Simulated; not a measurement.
# P5Ga4, r2SCAN: a self-consistent calculation at fixed positions

Program: an electronic-structure code (development build), plane waves with its own PAW datasets. The cell is a known structure type with other elements put in, at an estimated volume. It was generated, and needn't be a real material.

## Input

Lengths are in Å, energies in eV and positions fractional. Keys for the starting density, mixing and convergence are left out.

```yaml
crystal:
  lattice:
    - [0.0, 0.0, 3.336494]
    - [4.765759, -4.765759, 1.668247]
    - [4.765759, 4.765759, -1.668247]
  atoms:
    - { symbol: P, position: [0.0, 0.0, 0.0] }
    - { symbol: Ga, position: [0.284, 0.7678, 0.3358] }
    - { symbol: Ga, position: [0.0518, 0.6642, 0.7678] }
    - { symbol: Ga, position: [0.716, 0.2322, 0.6642] }
    - { symbol: Ga, position: [0.9482, 0.3358, 0.2322] }
    - { symbol: P, position: [0.3682, 0.9368, 0.6732] }
    - { symbol: P, position: [0.305, 0.3268, 0.9368] }
    - { symbol: P, position: [0.6318, 0.0632, 0.3268] }
    - { symbol: P, position: [0.695, 0.6732, 0.0632] }
kpoints:
  mp_grid: { grid: [6, 3, 3], shift: [0.0, 0.0, 0.0] }
magnetization:
  spin_polarized: false
scf:
  occupations: { method: fermi_dirac }
  lower_state_search: "off"
hamiltonian:
  pseudopotentials: { kind: paw }
  xc: r2scan
basis:
  ecutwfc: 500
```

## Result

- Free energy: -18952.1102 eV per cell, -2105.7900 eV per atom (its zero depends on the PAW datasets)
- Energy extrapolated to zero smearing: -18952.0463 eV per cell
- Valence electrons: 77
- k-points at the start of the run: 28
- Spin: not polarised

Electrons near each atom are the smooth valence density's integral over a sphere (radii in Å: P 1.39, Ga 1.40). The spheres may overlap, only waves up to 11 Å⁻¹ are summed, and the values aren't ionic charges.

| Atom | Electrons |
|---|---|
| P 1 | 4.36 |
| Ga 2 | 12.06 |
| Ga 3 | 12.06 |
| Ga 4 | 12.06 |
| Ga 5 | 12.06 |
| P 6 | 4.53 |
| P 7 | 4.53 |
| P 8 | 4.53 |
| P 9 | 4.53 |

Long-wave Fourier components of the smooth valence density, as its integral over the cell times exp(-iG·r), in electrons:

| h k l | d, Å | Re | Im |
|---|---|---|---|
| 0 0 1 | 6.740 | -1.77 | 0.00 |
| 0 1 0 | 6.740 | -1.77 | 0.00 |
| 0 1 1 | 4.766 | -4.93 | 0.00 |
| 0 1 -1 | 4.766 | -4.94 | 0.00 |
| 0 0 2 | 3.370 | -25.1 | 0.00 |
| 0 2 0 | 3.370 | -25.1 | 0.00 |
| 1 0 0 | 3.149 | 11.7 | 0.00 |
| 1 0 -1 | 3.149 | 11.7 | 0.00 |
| 1 1 0 | 3.149 | 11.7 | 0.00 |
| 1 1 -1 | 3.149 | 11.7 | 0.00 |
| 0 1 2 | 3.014 | -9.05 | 0.00 |
| 0 1 -2 | 3.014 | 22.8 | 0.00 |
| 0 2 1 | 3.014 | 22.8 | 0.00 |
| 0 2 -1 | 3.014 | -9.05 | 0.00 |

This state isn't known to be the ground state.
